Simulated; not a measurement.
# CdTm, r2SCAN: a self-consistent calculation at fixed positions

Program: an electronic-structure code (development build), plane waves with its own PAW datasets. The cell matches entry 1524774 of the Crystallography Open Database, at 1.020 times its volume per atom.

## Input

Lengths are in Å, energies in eV and positions fractional. Keys for the starting density, mixing and convergence are left out.

```yaml
crystal:
  lattice:
    - [3.66950672, 0.0, 0.0]
    - [0.0, 3.66950672, 0.0]
    - [0.0, 0.0, 3.66950672]
  atoms:
    - { symbol: Cd, position: [0.0, 0.0, 0.0] }
    - { symbol: Tm, position: [0.5, 0.5, 0.5] }
kpoints:
  mp_grid: { grid: [5, 5, 5], shift: [0.5, 0.5, 0.5] }
magnetization:
  spin_polarized: false
scf:
  occupations: { method: fermi_dirac, width: 0.0184 }
  lower_state_search: standard
hamiltonian:
  pseudopotentials: { kind: paw }
  xc: r2scan
basis:
  ecutwfc: 500
```

## Result

- Free energy: -21190.7696 eV per cell, -10595.3848 eV per atom (its zero depends on the PAW datasets)
- Energy extrapolated to zero smearing: -21190.7603 eV per cell
- Valence electrons: 43
- k-points at the start of the run: 10
- Spin: not polarised

Electrons near each atom are the smooth valence density's integral over a sphere (radii in Å: Cd 1.40, Tm 1.40). The spheres may overlap, only waves up to 11 Å⁻¹ are summed, and the values aren't ionic charges.

| Atom | Electrons |
|---|---|
| Cd 1 | 18.83 |
| Tm 2 | 20.90 |

Long-wave Fourier components of the smooth valence density, as its integral over the cell times exp(-iG·r), in electrons:

| h k l | d, Å | Re | Im |
|---|---|---|---|
| 0 0 1 | 3.670 | -2.27 | 0.00 |
| 0 1 0 | 3.670 | -2.27 | 0.00 |
| 1 0 0 | 3.670 | -2.27 | 0.00 |
| 0 1 1 | 2.595 | 26.5 | 0.00 |
| 0 1 -1 | 2.595 | 26.5 | 0.00 |
| 1 0 1 | 2.595 | 26.5 | 0.00 |
| 1 0 -1 | 2.595 | 26.5 | 0.00 |
| 1 1 0 | 2.595 | 26.5 | 0.00 |
| 1 -1 0 | 2.595 | 26.5 | 0.00 |
| 1 1 1 | 2.119 | -2.61 | 0.00 |
| 1 1 -1 | 2.119 | -2.61 | 0.00 |
| 1 -1 1 | 2.119 | -2.61 | 0.00 |
| 1 -1 -1 | 2.119 | -2.61 | 0.00 |
| 0 0 2 | 1.835 | 18.9 | 0.00 |

This state isn't known to be the ground state.
